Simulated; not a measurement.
# Ti2Cd2, PBE: a self-consistent calculation at fixed positions

Program: an electronic-structure code (development build), plane waves with its own PAW datasets. The cell is disordered. It was generated, and needn't be a real material.

## Input

Lengths are in Å, energies in eV and positions fractional. Keys for the starting density, mixing and convergence are left out.

```yaml
crystal:
  lattice:
    - [3.351734, 0.438553, -0.277323]
    - [-0.141421, 4.747117, 0.530831]
    - [0.521319, 0.103742, 4.726382]
  atoms:
    - { symbol: Ti, position: [0.805627, 0.650294, 0.698083] }
    - { symbol: Ti, position: [0.964923, 0.143282, 0.341488] }
    - { symbol: Cd, position: [0.51378, 0.147256, 0.879808] }
    - { symbol: Cd, position: [0.286363, 0.655414, 0.142243] }
kpoints:
  mp_grid: { grid: [5, 4, 4], shift: [0.5, 0.5, 0.0] }
magnetization:
  spin_polarized: false
scf:
  occupations: { method: fermi_dirac }
  lower_state_search: "off"
hamiltonian:
  pseudopotentials: { kind: paw }
  xc: pbe
basis:
  ecutwfc: 420
```

## Result

- Free energy: -21506.7820 eV per cell, -5376.6955 eV per atom (its zero depends on the PAW datasets)
- Energy extrapolated to zero smearing: -21506.6888 eV per cell
- Valence electrons: 64
- k-points at the start of the run: 40
- Spin: not polarised

Electrons near each atom are the smooth valence density's integral over a sphere (radii in Å: Ti 1.40, Cd 1.40). The spheres may overlap, only waves up to 11 Å⁻¹ are summed, and the values aren't ionic charges.

| Atom | Electrons |
|---|---|
| Ti 1 | 10.78 |
| Ti 2 | 10.74 |
| Cd 3 | 19.05 |
| Cd 4 | 19.03 |

Long-wave Fourier components of the smooth valence density, as its integral over the cell times exp(-iG·r), in electrons:

| h k l | d, Å | Re | Im |
|---|---|---|---|
| 0 1 0 | 4.721 | 1.05 | 0.77 |
| 0 0 1 | 4.716 | 14.4 | -0.53 |
| 0 1 1 | 3.570 | 6.13 | 4.23 |
| 1 0 0 | 3.377 | -7.29 | -3.68 |
| 0 1 -1 | 3.143 | -5.79 | -3.31 |
| 1 1 0 | 2.867 | 3.99 | 9.44 |
| 1 0 1 | 2.770 | -30.5 | -19.6 |
| 1 0 -1 | 2.722 | -0.14 | 0.01 |
| 1 -1 0 | 2.640 | -10.1 | 0.34 |
| 1 1 1 | 2.558 | -3.63 | -10.1 |
| 1 -1 -1 | 2.361 | -33.4 | -3.97 |
| 0 2 0 | 2.361 | -10.3 | -31.9 |
| 0 0 2 | 2.358 | -8.67 | 2.01 |
| 1 1 -1 | 2.355 | 6.40 | 32.7 |

This state isn't known to be the ground state.
